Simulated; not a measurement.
# O8Fe4Hf2, PBE: a self-consistent calculation at fixed positions

Program: an electronic-structure code (development build), plane waves with its own PAW datasets. The cell is a known structure type with other elements put in, at an estimated volume. It was generated, and needn't be a real material.

## Input

Lengths are in Å, energies in eV and positions fractional. Keys for the starting density, mixing and convergence are left out.

```yaml
crystal:
  lattice:
    - [0.0, 4.40933837, 4.40933837]
    - [4.40933837, 0.0, 4.40933837]
    - [4.40933837, 4.40933837, 0.0]
  atoms:
    - { symbol: O, position: [0.2639, 0.2639, 0.2639] }
    - { symbol: O, position: [0.2917, 0.7361, 0.7361] }
    - { symbol: O, position: [0.2639, 0.2639, 0.7083] }
    - { symbol: O, position: [0.7361, 0.2917, 0.7361] }
    - { symbol: O, position: [0.7083, 0.2639, 0.2639] }
    - { symbol: O, position: [0.7361, 0.7361, 0.7361] }
    - { symbol: O, position: [0.2639, 0.7083, 0.2639] }
    - { symbol: O, position: [0.7361, 0.7361, 0.2917] }
    - { symbol: Fe, position: [0.5, 0.5, 0.5] }
    - { symbol: Fe, position: [0.0, 0.5, 0.5] }
    - { symbol: Fe, position: [0.5, 0.5, 0.0] }
    - { symbol: Fe, position: [0.5, 0.0, 0.5] }
    - { symbol: Hf, position: [0.125, 0.125, 0.125] }
    - { symbol: Hf, position: [0.875, 0.875, 0.875] }
kpoints:
  mp_grid: { grid: [4, 4, 4], shift: [0.0, 0.0, 0.0] }
magnetization:
  spin_polarized: true
scf:
  occupations: { method: fermi_dirac, width: 0.0421 }
hamiltonian:
  pseudopotentials: { kind: paw }
  xc: pbe
basis:
  ecutwfc: 420
```

## Result

- Free energy: -53908.2206 eV per cell, -3850.5872 eV per atom (its zero depends on the PAW datasets)
- Energy extrapolated to zero smearing: -53908.1880 eV per cell
- Valence electrons: 164
- k-points at the start of the run: 8
- Spin: collinear
- Total spin moment of the cell: about 16.0 μB

Electrons near each atom are the smooth valence density's integral over a sphere (radii in Å: O 0.95, Fe 1.40, Hf 1.40). The spheres may overlap, only waves up to 11 Å⁻¹ are summed, and the values aren't ionic charges. The spin moments are the program's own, from other spheres that don't overlap.

| Atom | Electrons | Spin moment, μB |
|---|---|---|
| O 1 | 5.70 | 0.13 |
| O 2 | 5.70 | 0.13 |
| O 3 | 5.70 | 0.13 |
| O 4 | 5.70 | 0.13 |
| O 5 | 5.70 | 0.13 |
| O 6 | 5.70 | 0.13 |
| O 7 | 5.70 | 0.13 |
| O 8 | 5.70 | 0.13 |
| Fe 9 | 15.65 | 3.37 |
| Fe 10 | 15.65 | 3.37 |
| Fe 11 | 15.65 | 3.37 |
| Fe 12 | 15.65 | 3.37 |
| Hf 13 | 24.02 | 0.04 |
| Hf 14 | 24.02 | 0.04 |

Long-wave Fourier components of the smooth valence density, as its integral over the cell times exp(-iG·r), in electrons:

| h k l | d, Å | Re | Im |
|---|---|---|---|
| 0 0 1 | 5.091 | -2.51 | 0.00 |
| 0 1 0 | 5.091 | -2.51 | 0.00 |
| 1 0 0 | 5.091 | -2.51 | 0.00 |
| 1 1 1 | 5.091 | 2.51 | 0.00 |
| 0 1 -1 | 3.118 | 36.5 | 0.00 |
| 1 0 -1 | 3.118 | 36.5 | 0.00 |
| 1 1 2 | 3.118 | -36.5 | 0.00 |
| 1 2 1 | 3.118 | -36.5 | 0.00 |
| 1 -1 0 | 3.118 | 36.5 | 0.00 |
| 2 1 1 | 3.118 | -36.5 | 0.00 |
| 0 1 2 | 2.659 | -42.3 | 0.00 |
| 0 2 1 | 2.659 | -42.3 | 0.00 |
| 1 0 2 | 2.659 | -42.3 | 0.00 |
| 1 1 -1 | 2.659 | 42.3 | 0.00 |

This state isn't known to be the ground state.
